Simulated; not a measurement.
# Pr2Ag2, r2SCAN: a self-consistent calculation at fixed positions

Program: an electronic-structure code (development build), plane waves with its own PAW datasets. The cell matches entry 1509512 of the Crystallography Open Database, at 0.963 times its volume per atom.

## Input

Lengths are in Å, energies in eV and positions fractional. Keys for the starting density, mixing and convergence are left out.

```yaml
crystal:
  lattice:
    - [7.3775598, 0.0, 0.0]
    - [0.0, 3.6887799, 0.0]
    - [0.0, 0.0, 3.6887799]
  atoms:
    - { symbol: Pr, position: [0.25, 0.5, 0.5], spin: 2.0 }
    - { symbol: Pr, position: [0.75, 0.5, 0.5], spin: -2.0 }
    - { symbol: Ag, position: [0.0, 0.0, 0.0] }
    - { symbol: Ag, position: [0.5, 0.0, 0.0] }
  symmetry: { detect: false, time_reversal: true }
kpoints:
  mp_grid: { grid: [3, 5, 5], shift: [0.5, 0.0, 0.0] }
magnetization:
  spin_polarized: true
scf:
  occupations: { method: fermi_dirac }
  lower_state_search: "off"
hamiltonian:
  pseudopotentials: { kind: paw }
  xc: r2scan
basis:
  ecutwfc: 500
```

## Result

- Free energy: -29106.3778 eV per cell, -7276.5944 eV per atom (its zero depends on the PAW datasets)
- Energy extrapolated to zero smearing: -29106.2577 eV per cell
- Valence electrons: 64
- k-points at the start of the run: 38
- Spin: collinear
- Total spin moment of the cell: about 0.0 μB

Electrons near each atom are the smooth valence density's integral over a sphere (radii in Å: Pr 1.40, Ag 1.40). The spheres may overlap, only waves up to 11 Å⁻¹ are summed, and the values aren't ionic charges. The spin moments are the program's own, from other spheres that don't overlap.

| Atom | Electrons | Spin moment, μB |
|---|---|---|
| Pr 1 | 10.48 | 2.39 |
| Pr 2 | 10.48 | -2.39 |
| Ag 3 | 18.18 | 0.00 |
| Ag 4 | 18.18 | 0.00 |

Long-wave Fourier components of the smooth valence density, as its integral over the cell times exp(-iG·r), in electrons:

| h k l | d, Å | Re | Im |
|---|---|---|---|
| 0 0 1 | 3.689 | 14.4 | 0.00 |
| 0 1 0 | 3.689 | 14.4 | 0.00 |
| 2 0 0 | 3.689 | 14.4 | 0.00 |
| 0 1 1 | 2.608 | 31.6 | 0.00 |
| 0 1 -1 | 2.608 | 31.6 | 0.00 |
| 2 0 1 | 2.608 | 31.6 | 0.00 |
| 2 0 -1 | 2.608 | 31.6 | 0.00 |
| 2 1 0 | 2.608 | 31.6 | 0.00 |
| 2 -1 0 | 2.608 | 31.6 | 0.00 |
| 2 1 1 | 2.130 | 11.7 | 0.00 |
| 2 1 -1 | 2.130 | 11.8 | 0.00 |
| 2 -1 1 | 2.130 | 11.8 | 0.00 |
| 2 -1 -1 | 2.130 | 11.8 | 0.00 |
| 0 0 2 | 1.844 | 18.6 | 0.00 |

This state isn't known to be the ground state. An open f shell has many self-consistent states, and a run often ends in a higher one.
